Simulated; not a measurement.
# Cs2ZrCl6, PBE with spin-orbit coupling: a self-consistent calculation at fixed positions

Program: an electronic-structure code (development build), plane waves with its own PAW datasets. The cell is a known structure type with other elements put in, at an estimated volume. It was generated, and needn't be a real material.

## Input

Lengths are in Å, energies in eV and positions fractional. Keys for the starting density, mixing and convergence are left out.

```yaml
crystal:
  lattice:
    - [0.0, 5.190538, 5.190538]
    - [5.190538, 0.0, 5.190538]
    - [5.190538, 5.190538, 0.0]
  atoms:
    - { symbol: Cs, position: [0.25, 0.25, 0.25] }
    - { symbol: Cs, position: [0.75, 0.75, 0.75] }
    - { symbol: Zr, position: [0.0, 0.0, 0.0] }
    - { symbol: Cl, position: [0.7669, 0.2331, 0.2331] }
    - { symbol: Cl, position: [0.2331, 0.7669, 0.2331] }
    - { symbol: Cl, position: [0.2331, 0.7669, 0.7669] }
    - { symbol: Cl, position: [0.7669, 0.2331, 0.7669] }
    - { symbol: Cl, position: [0.2331, 0.2331, 0.7669] }
    - { symbol: Cl, position: [0.7669, 0.7669, 0.2331] }
kpoints:
  mp_grid: { grid: [3, 3, 3], shift: [0.0, 0.0, 0.0] }
magnetization:
  noncollinear: true
  spin_orbit: true
scf:
  occupations: { method: fermi_dirac }
hamiltonian:
  pseudopotentials: { kind: paw_fr }
  xc: pbe
basis:
  ecutwfc: 420
```

## Result

- Free energy: -22029.7579 eV per cell, -2447.7509 eV per atom (its zero depends on the PAW datasets)
- Energy extrapolated to zero smearing: -22029.7579 eV per cell
- Valence electrons: 72
- k-points at the start of the run: 4
- Spin: spinor wavefunctions, with every site's spin moment under 0.01 μB

Electrons near each atom are the smooth valence density's integral over a sphere (radii in Å: Cs 1.40, Zr 1.40, Cl 1.28). The spheres may overlap, only waves up to 11 Å⁻¹ are summed, and the values aren't ionic charges.

| Atom | Electrons |
|---|---|
| Cs 1 | 6.69 |
| Cs 2 | 6.69 |
| Zr 3 | 10.16 |
| Cl 4 | 6.27 |
| Cl 5 | 6.27 |
| Cl 6 | 6.27 |
| Cl 7 | 6.27 |
| Cl 8 | 6.27 |
| Cl 9 | 6.27 |

Long-wave Fourier components of the smooth valence density, as its integral over the cell times exp(-iG·r), in electrons:

| h k l | d, Å | Re | Im |
|---|---|---|---|
| 0 0 1 | 5.994 | 13.3 | 0.00 |
| 0 1 0 | 5.994 | 13.3 | 0.00 |
| 1 0 0 | 5.994 | 13.3 | 0.00 |
| 1 1 1 | 5.994 | 13.3 | 0.00 |
| 0 1 1 | 5.191 | 8.58 | 0.00 |
| 1 0 1 | 5.191 | 8.58 | 0.00 |
| 1 1 0 | 5.191 | 8.58 | 0.00 |
| 0 1 -1 | 3.670 | 6.94 | 0.00 |
| 1 0 -1 | 3.670 | 6.94 | 0.00 |
| 1 1 2 | 3.670 | 6.94 | 0.00 |
| 1 -1 0 | 3.670 | 6.94 | 0.00 |
| 1 2 1 | 3.670 | 6.94 | 0.00 |
| 2 1 1 | 3.670 | 6.94 | 0.00 |
| 0 1 2 | 3.130 | 5.29 | 0.00 |

This state isn't known to be the ground state.
